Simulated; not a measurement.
# K4Mg2Zn2, a composed functional: a self-consistent calculation at fixed positions

Program: an electronic-structure code (development build), plane waves with its own PAW datasets. The cell is a known structure type with other elements put in, at an estimated volume. It was generated, and needn't be a real material.

## Input

Lengths are in Å, energies in eV and positions fractional. Keys for the starting density, mixing and convergence are left out.

```yaml
crystal:
  lattice:
    - [-6.020217, 0.0, 0.0]
    - [0.0, -4.009438, 5.106184]
    - [0.0, 4.009438, 5.106184]
  atoms:
    - { symbol: K, position: [0.75, 0.3213, 0.0147] }
    - { symbol: K, position: [0.25, 0.0147, 0.3213] }
    - { symbol: K, position: [0.75, 0.9547, 0.6869] }
    - { symbol: K, position: [0.25, 0.6869, 0.9547] }
    - { symbol: Mg, position: [0.75, 0.7719, 0.2281] }
    - { symbol: Mg, position: [0.25, 0.2281, 0.7719] }
    - { symbol: Zn, position: [0.0, 0.4907, 0.4907] }
    - { symbol: Zn, position: [0.5, 0.4907, 0.4907] }
kpoints:
  mp_grid: { grid: [3, 3, 3], shift: [0.0, 0.0, 0.0] }
magnetization:
  spin_polarized: false
scf:
  occupations: { method: fermi_dirac, width: 0.114 }
  lower_state_search: "off"
hamiltonian:
  pseudopotentials: { kind: paw }
  xc: { exchange: r2scan, correlation: pbe }
basis:
  ecutwfc: 500
```

## Result

- Free energy: -16670.5537 eV per cell, -2083.8192 eV per atom (its zero depends on the PAW datasets)
- Energy extrapolated to zero smearing: -16670.4505 eV per cell
- Valence electrons: 80
- k-points at the start of the run: 8
- Spin: not polarised

Electrons near each atom are the smooth valence density's integral over a sphere (radii in Å: K 1.40, Mg 1.40, Zn 1.40). The spheres may overlap, only waves up to 11 Å⁻¹ are summed, and the values aren't ionic charges.

| Atom | Electrons |
|---|---|
| K 1 | 7.88 |
| K 2 | 7.88 |
| K 3 | 7.87 |
| K 4 | 7.87 |
| Mg 5 | 8.96 |
| Mg 6 | 8.96 |
| Zn 7 | 11.09 |
| Zn 8 | 11.09 |

Long-wave Fourier components of the smooth valence density, as its integral over the cell times exp(-iG·r), in electrons:

| h k l | d, Å | Re | Im |
|---|---|---|---|
| 0 0 1 | 6.307 | -10.9 | 0.28 |
| 0 1 0 | 6.307 | -10.9 | 0.28 |
| 0 1 1 | 5.106 | 22.3 | 1.32 |
| 1 0 1 | 4.355 | 6.81 | 0.54 |
| 1 0 -1 | 4.355 | -6.81 | 0.54 |
| 1 1 0 | 4.355 | -6.81 | -0.54 |
| 1 -1 0 | 4.355 | 6.81 | -0.54 |
| 0 1 -1 | 4.009 | -1.52 | 0.00 |
| 1 1 -1 | 3.337 | 17.2 | 0.00 |
| 1 -1 1 | 3.337 | -17.2 | 0.00 |
| 0 0 2 | 3.154 | 5.92 | 4.20 |
| 0 2 0 | 3.154 | 5.92 | 4.20 |
| 0 1 2 | 3.134 | -27.5 | -4.43 |
| 0 2 1 | 3.134 | -27.5 | -4.43 |

This state isn't known to be the ground state.
